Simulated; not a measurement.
# Dy4Pt4Si4, PBE: a self-consistent calculation at fixed positions

Program: an electronic-structure code (development build), plane waves with its own PAW datasets. The cell is a slab in vacuum. It was generated, and needn't be a real material.

## Input

Lengths are in Å, energies in eV and positions fractional. Keys for the starting density, mixing and convergence are left out.

```yaml
crystal:
  lattice:
    - [7.135006, 0.0, 0.0]
    - [-0.140367, 6.929127, 0.0]
    - [0.0, 0.0, 16.81422]
  atoms:
    - { symbol: Dy, position: [0.67564, 0.013881, 0.178143] }
    - { symbol: Dy, position: [0.175689, 0.493867, 0.061322] }
    - { symbol: Dy, position: [0.72844, 0.510888, 0.175012] }
    - { symbol: Dy, position: [0.289566, 0.993991, 0.061807] }
    - { symbol: Pt, position: [0.057818, 0.213225, 0.184497] }
    - { symbol: Pt, position: [0.565533, 0.327065, 0.064763] }
    - { symbol: Pt, position: [0.337772, 0.713873, 0.181358] }
    - { symbol: Pt, position: [0.922775, 0.77991, 0.06326] }
    - { symbol: Si, position: [0.389242, 0.305587, 0.188318] }
    - { symbol: Si, position: [0.910876, 0.21034, 0.056103] }
    - { symbol: Si, position: [0.04893, 0.807039, 0.192741] }
    - { symbol: Si, position: [0.557591, 0.687787, 0.063593] }
kpoints:
  mp_grid: { grid: [3, 3, 1], shift: [0.5, 0.0, 0.0] }
magnetization:
  spin_polarized: false
scf:
  occupations: { method: fermi_dirac }
  lower_state_search: "off"
hamiltonian:
  pseudopotentials: { kind: paw }
  xc: pbe
basis:
  ecutwfc: 420
```

## Result

- Free energy: -95045.6262 eV per cell, -7920.4688 eV per atom (its zero depends on the PAW datasets)
- Energy extrapolated to zero smearing: -95044.1023 eV per cell
- Valence electrons: 168
- k-points at the start of the run: 5
- Spin: not polarised

Electrons near each atom are the smooth valence density's integral over a sphere (radii in Å: Dy 1.40, Pt 1.40, Si 1.40). The spheres may overlap, only waves up to 11 Å⁻¹ are summed, and the values aren't ionic charges.

| Atom | Electrons |
|---|---|
| Dy 1 | 17.95 |
| Dy 2 | 18.10 |
| Dy 3 | 18.19 |
| Dy 4 | 17.98 |
| Pt 5 | 17.05 |
| Pt 6 | 17.19 |
| Pt 7 | 17.21 |
| Pt 8 | 17.06 |
| Si 9 | 3.45 |
| Si 10 | 3.34 |
| Si 11 | 3.71 |
| Si 12 | 3.48 |

Long-wave Fourier components of the smooth valence density, as the integral over the cell of the density times exp(-iG·r), in electrons:

| h k l | d, Å | Re | Im |
|---|---|---|---|
| 0 0 1 | 16.814 | 111 | -106 |
| 0 0 2 | 8.407 | 5.10 | -114 |
| 1 0 0 | 7.133 | -0.32 | -5.37 |
| 0 1 0 | 6.929 | -4.96 | 1.11 |
| 1 0 1 | 6.567 | 3.98 | -7.35 |
| 1 0 -1 | 6.567 | -2.43 | -10.9 |
| 0 1 1 | 6.407 | -4.74 | 3.13 |
| 0 1 -1 | 6.407 | -5.02 | -0.30 |
| 0 0 3 | 5.605 | -41.2 | -47.5 |
| 1 0 2 | 5.439 | 2.27 | -14.6 |
| 1 0 -2 | 5.439 | 4.50 | -18.0 |
| 0 1 2 | 5.347 | -2.83 | 5.44 |
| 0 1 -2 | 5.347 | -4.91 | -2.29 |
| 1 -1 0 | 5.021 | -5.33 | -6.14 |

This state isn't known to be the ground state. Spin polarisation was switched off, and a magnetic state may lie much lower.
